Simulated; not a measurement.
# Si2CaCu2NaLi5Sn4, a composed functional: a self-consistent calculation at fixed positions

Program: an electronic-structure code (development build), plane waves with its own PAW datasets. The cell is a stack of two films. It was generated, and needn't be a real material.

## Input

Lengths are in Å, energies in eV and positions fractional. Keys for the starting density, mixing and convergence are left out.

```yaml
crystal:
  lattice:
    - [4.437985, -0.009625, -0.003713]
    - [-2.229411, 4.773413, 0.002303]
    - [-0.012152, 0.001351, 14.531405]
  atoms:
    - { symbol: Si, position: [0.294268, 0.02828, 0.078088] }
    - { symbol: Si, position: [0.10401, 0.655259, 0.126921] }
    - { symbol: Ca, position: [0.805785, 0.026216, 0.257567] }
    - { symbol: Cu, position: [0.936626, 0.29613, 0.033715] }
    - { symbol: Cu, position: [0.518793, 0.442569, 0.163168] }
    - { symbol: Na, position: [0.558338, 0.560226, 0.400008] }
    - { symbol: Li, position: [0.48916, 0.514354, 0.601345] }
    - { symbol: Li, position: [0.902574, 0.224741, 0.629327] }
    - { symbol: Sn, position: [0.538637, 0.520944, 0.968292] }
    - { symbol: Sn, position: [0.539628, 0.529325, 0.77477] }
    - { symbol: Li, position: [0.877401, 0.207584, 0.458106] }
    - { symbol: Sn, position: [0.230672, 0.857775, 0.521844] }
    - { symbol: Li, position: [0.888106, 0.226921, 0.880357] }
    - { symbol: Sn, position: [0.218176, 0.874363, 0.709897] }
    - { symbol: Li, position: [0.201234, 0.877044, 0.354938] }
kpoints:
  mp_grid: { grid: [5, 4, 2], shift: [0.5, 0.0, 0.5] }
magnetization:
  spin_polarized: false
scf:
  occupations: { method: cold, width: 0.0112 }
  lower_state_search: "off"
hamiltonian:
  pseudopotentials: { kind: paw }
  xc: { exchange: { slater: 0.74, b88: 0.26 }, correlation: lyp }
basis:
  ecutwfc: 420
```

## Result

- Free energy: -42061.2788 eV per cell, -2804.0853 eV per atom (its zero depends on the PAW datasets)
- Energy extrapolated to zero smearing: -42061.2788 eV per cell
- Valence electrons: 136
- k-points at the start of the run: 20
- Spin: not polarised

Electrons near each atom are the smooth valence density's integral over a sphere (radii in Å: Si 1.40, Ca 1.40, Cu 1.40, Na 1.40, Li 1.40, Sn 1.40). The spheres may overlap, only waves up to 11 Å⁻¹ are summed, and the values aren't ionic charges.

| Atom | Electrons |
|---|---|
| Si 1 | 3.69 |
| Si 2 | 3.84 |
| Ca 3 | 8.44 |
| Cu 4 | 18.77 |
| Cu 5 | 18.59 |
| Na 6 | 8.39 |
| Li 7 | 2.77 |
| Li 8 | 2.58 |
| Sn 9 | 12.30 |
| Sn 10 | 12.35 |
| Li 11 | 2.67 |
| Sn 12 | 12.41 |
| Li 13 | 2.69 |
| Sn 14 | 12.31 |
| Li 15 | 2.84 |

Long-wave Fourier components of the smooth valence density, as its integral over the cell times exp(-iG·r), in electrons:

| h k l | d, Å | Re | Im |
|---|---|---|---|
| 0 0 1 | 14.531 | 18.2 | -5.38 |
| 0 0 2 | 7.266 | 6.97 | -20.0 |
| 0 0 3 | 4.844 | 1.64 | -19.6 |
| 0 1 0 | 4.769 | -25.7 | -4.00 |
| 0 1 1 | 4.531 | -40.6 | -23.1 |
| 0 1 -1 | 4.531 | -12.9 | -32.2 |
| 1 -1 0 | 4.030 | 16.1 | -4.15 |
| 1 0 0 | 4.017 | -17.5 | 1.00 |
| 0 1 2 | 3.987 | -13.4 | -10.3 |
| 0 1 -2 | 3.986 | 3.09 | -11.7 |
| 1 -1 -1 | 3.885 | 1.48 | 20.7 |
| 1 -1 1 | 3.882 | 16.6 | 4.84 |
| 1 0 -1 | 3.873 | -14.4 | 14.8 |
| 1 0 1 | 3.870 | 13.6 | 19.4 |

This state isn't known to be the ground state.
